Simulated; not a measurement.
# Li2Ga3Pd2, PBE with spin-orbit coupling: a self-consistent calculation at fixed positions

Program: an electronic-structure code (development build), plane waves with its own PAW datasets. The cell is a crystal's, with a point defect. It was generated, and needn't be a real material.

## Input

Lengths are in Å, energies in eV and positions fractional. Keys for the starting density, mixing and convergence are left out.

```yaml
crystal:
  lattice:
    - [-2.918877, 6.013906, 3.055393]
    - [2.999945, 0.025303, 3.085854]
    - [3.021233, 3.056123, 0.004016]
  atoms:
    - { symbol: Li, position: [0.003615, 0.998726, 0.983887] }
    - { symbol: Li, position: [0.49688, 0.51673, 0.988008] }
    - { symbol: Ga, position: [0.120948, 0.400249, 0.252717] }
    - { symbol: Ga, position: [0.382581, 0.12898, 0.758403] }
    - { symbol: Ga, position: [0.882071, 0.628114, 0.735243] }
    - { symbol: Pd, position: [0.250987, 0.74799, 0.476665] }
    - { symbol: Pd, position: [0.731892, 0.26341, 0.496552] }
kpoints:
  mp_grid: { grid: [3, 5, 5], shift: [0.5, 0.5, 0.5] }
magnetization:
  noncollinear: true
  spin_orbit: true
scf:
  occupations: { method: fermi_dirac }
hamiltonian:
  pseudopotentials: { kind: paw_fr }
  xc: pbe
basis:
  ecutwfc: 420
```

## Result

- Free energy: -25711.5525 eV per cell, -3673.0789 eV per atom (its zero depends on the PAW datasets)
- Energy extrapolated to zero smearing: -25711.5191 eV per cell
- Valence electrons: 81
- k-points at the start of the run: 38
- Spin: spinor wavefunctions, with every site's spin moment under 0.01 μB

Electrons near each atom are the smooth valence density's integral over a sphere (radii in Å: Li 1.40, Ga 1.40, Pd 1.40). The spheres may overlap, only waves up to 11 Å⁻¹ are summed, and the values aren't ionic charges.

| Atom | Electrons |
|---|---|
| Li 1 | 3.05 |
| Li 2 | 2.91 |
| Ga 3 | 12.12 |
| Ga 4 | 12.18 |
| Ga 5 | 12.03 |
| Pd 6 | 17.47 |
| Pd 7 | 17.29 |

Long-wave Fourier components of the smooth valence density, as its integral over the cell times exp(-iG·r), in electrons:

| h k l | d, Å | Re | Im |
|---|---|---|---|
| 1 0 0 | 6.925 | 6.63 | -8.40 |
| 0 1 0 | 3.698 | -9.43 | -5.64 |
| 1 0 1 | 3.672 | -8.15 | -8.21 |
| 0 1 1 | 3.644 | -1.69 | 7.55 |
| 1 1 1 | 3.526 | -21.3 | -12.3 |
| 0 0 1 | 3.520 | -22.4 | 7.89 |
| 1 -1 0 | 3.486 | -23.9 | -12.0 |
| 2 0 0 | 3.463 | -19.1 | 6.81 |
| 1 1 0 | 3.076 | 0.02 | 2.75 |
| 2 0 1 | 3.025 | -0.56 | 5.81 |
| 1 -1 -1 | 2.990 | -0.37 | -1.06 |
| 2 1 1 | 2.803 | 8.05 | 6.33 |
| 1 0 -1 | 2.784 | 7.56 | 5.36 |
| 2 -1 0 | 2.740 | 8.23 | 7.35 |

This state isn't known to be the ground state.
